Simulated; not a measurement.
# Rh2Se6, r2SCAN: a self-consistent calculation at fixed positions

Program: an electronic-structure code (development build), plane waves with its own PAW datasets. The cell is a known structure type with other elements put in, at an estimated volume. It was generated, and needn't be a real material.

## Input

Lengths are in Å, energies in eV and positions fractional. Keys for the starting density, mixing and convergence are left out.

```yaml
crystal:
  lattice:
    - [6.69267323, 0.0, 0.0]
    - [0.0, 6.69267323, 0.0]
    - [0.0, 0.0, 3.90478693]
  atoms:
    - { symbol: Rh, position: [0.0, 0.0, 0.0] }
    - { symbol: Rh, position: [0.5, 0.5, 0.0] }
    - { symbol: Se, position: [0.19189, 0.69189, 0.48317] }
    - { symbol: Se, position: [0.69189, 0.80811, 0.51683] }
    - { symbol: Se, position: [0.80811, 0.30811, 0.48317] }
    - { symbol: Se, position: [0.30811, 0.19189, 0.51683] }
    - { symbol: Se, position: [0.0, 0.5, 0.17332] }
    - { symbol: Se, position: [0.5, 0.0, 0.82668] }
kpoints:
  mp_grid: { grid: [3, 3, 5], shift: [0.5, 0.5, 0.0] }
magnetization:
  spin_polarized: false
scf:
  occupations: { method: cold, width: 0.02 }
  lower_state_search: "off"
hamiltonian:
  pseudopotentials: { kind: paw }
  xc: r2scan
basis:
  ecutwfc: 500
```

## Result

- Free energy: -45693.2714 eV per cell, -5711.6589 eV per atom (its zero depends on the PAW datasets)
- Energy extrapolated to zero smearing: -45693.2711 eV per cell
- Valence electrons: 130
- k-points at the start of the run: 9
- Spin: not polarised

Electrons near each atom are the smooth valence density's integral over a sphere (radii in Å: Rh 1.40, Se 1.40). The spheres may overlap, only waves up to 11 Å⁻¹ are summed, and the values aren't ionic charges.

| Atom | Electrons |
|---|---|
| Rh 1 | 15.71 |
| Rh 2 | 15.71 |
| Se 3 | 15.04 |
| Se 4 | 15.04 |
| Se 5 | 15.04 |
| Se 6 | 15.04 |
| Se 7 | 15.33 |
| Se 8 | 15.33 |

Long-wave Fourier components of the smooth valence density, as its integral over the cell times exp(-iG·r), in electrons:

| h k l | d, Å | Re | Im |
|---|---|---|---|
| 1 1 0 | 4.732 | -5.70 | 0.00 |
| 1 -1 0 | 4.732 | -5.70 | 0.00 |
| 0 0 1 | 3.905 | -12.4 | 0.00 |
| 0 1 1 | 3.373 | 0.00 | 22.1 |
| 0 1 -1 | 3.373 | 0.00 | -22.1 |
| 1 0 1 | 3.373 | 0.00 | -22.1 |
| 1 0 -1 | 3.373 | 0.00 | 22.1 |
| 0 2 0 | 3.346 | 11.8 | 0.00 |
| 2 0 0 | 3.346 | 11.8 | 0.00 |
| 1 1 1 | 3.012 | 16.9 | -4.10 |
| 1 1 -1 | 3.012 | 16.9 | 4.10 |
| 1 -1 1 | 3.012 | 16.9 | 4.10 |
| 1 -1 -1 | 3.012 | 16.9 | -4.10 |
| 1 2 0 | 2.993 | -26.9 | 0.00 |

This state isn't known to be the ground state.
